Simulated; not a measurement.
# Si2Mn2Tb, PBE: a self-consistent calculation at fixed positions

Program: an electronic-structure code (development build), plane waves with its own PAW datasets. The cell is strained, with displaced atoms. It was generated, and needn't be a real material.

## Input

Lengths are in Å, energies in eV and positions fractional. Keys for the starting density, mixing and convergence are left out.

```yaml
crystal:
  lattice:
    - [0.033495, 3.969171, -0.048688]
    - [4.011596, 0.033495, -0.011934]
    - [2.03844, 2.066177, -4.919401]
  atoms:
    - { symbol: Si, position: [0.403185, 0.397531, 0.238933] }
    - { symbol: Si, position: [0.666808, 0.698204, 0.694094] }
    - { symbol: Mn, position: [0.800982, 0.234149, 0.49765] }
    - { symbol: Mn, position: [0.319573, 0.74468, 0.462269] }
    - { symbol: Tb, position: [0.945636, 0.914395, 0.010727] }
kpoints:
  mp_grid: { grid: [5, 5, 4], shift: [0.5, 0.0, 0.5] }
magnetization:
  spin_polarized: true
scf:
  occupations: { method: fermi_dirac }
hamiltonian:
  pseudopotentials: { kind: paw }
  xc: pbe
basis:
  ecutwfc: 420
```

## Result

- Free energy: -19014.0520 eV per cell, -3802.8104 eV per atom (its zero depends on the PAW datasets)
- Energy extrapolated to zero smearing: -19013.9269 eV per cell
- Valence electrons: 57
- k-points at the start of the run: 50
- Spin: collinear
- Total spin moment of the cell: about 8.9 μB

Electrons near each atom are the smooth valence density's integral over a sphere (radii in Å: Si 1.40, Mn 1.40, Tb 1.40). The spheres may overlap, only waves up to 11 Å⁻¹ are summed, and the values aren't ionic charges. The spin moments are the program's own, from other spheres that don't overlap.

| Atom | Electrons | Spin moment, μB |
|---|---|---|
| Si 1 | 4.01 | -0.04 |
| Si 2 | 4.21 | -0.04 |
| Mn 3 | 15.12 | 1.37 |
| Mn 4 | 15.10 | 1.33 |
| Tb 5 | 16.89 | 5.89 |

Long-wave Fourier components of the smooth valence density, as its integral over the cell times exp(-iG·r), in electrons:

| h k l | d, Å | Re | Im |
|---|---|---|---|
| 0 0 1 | 4.888 | -11.0 | -4.43 |
| 0 1 1 | 3.719 | 11.1 | 6.70 |
| 1 0 1 | 3.709 | 9.36 | 3.98 |
| 0 1 0 | 3.703 | 10.2 | 7.57 |
| 1 0 0 | 3.644 | 8.85 | 5.50 |
| 1 1 1 | 2.845 | -10.5 | 11.1 |
| 1 -1 0 | 2.798 | -5.53 | 6.73 |
| 1 0 2 | 2.550 | 13.9 | 1.93 |
| 0 1 2 | 2.537 | 6.84 | 2.86 |
| 0 1 -1 | 2.522 | 6.34 | 5.18 |
| 1 0 -1 | 2.487 | 12.5 | 2.00 |
| 1 1 2 | 2.483 | 25.1 | 5.52 |
| 0 0 2 | 2.444 | 25.5 | 2.64 |
| 1 -1 1 | 2.443 | 25.9 | -8.27 |

This state isn't known to be the ground state. An open f shell has many self-consistent states, and a run often ends in a higher one.
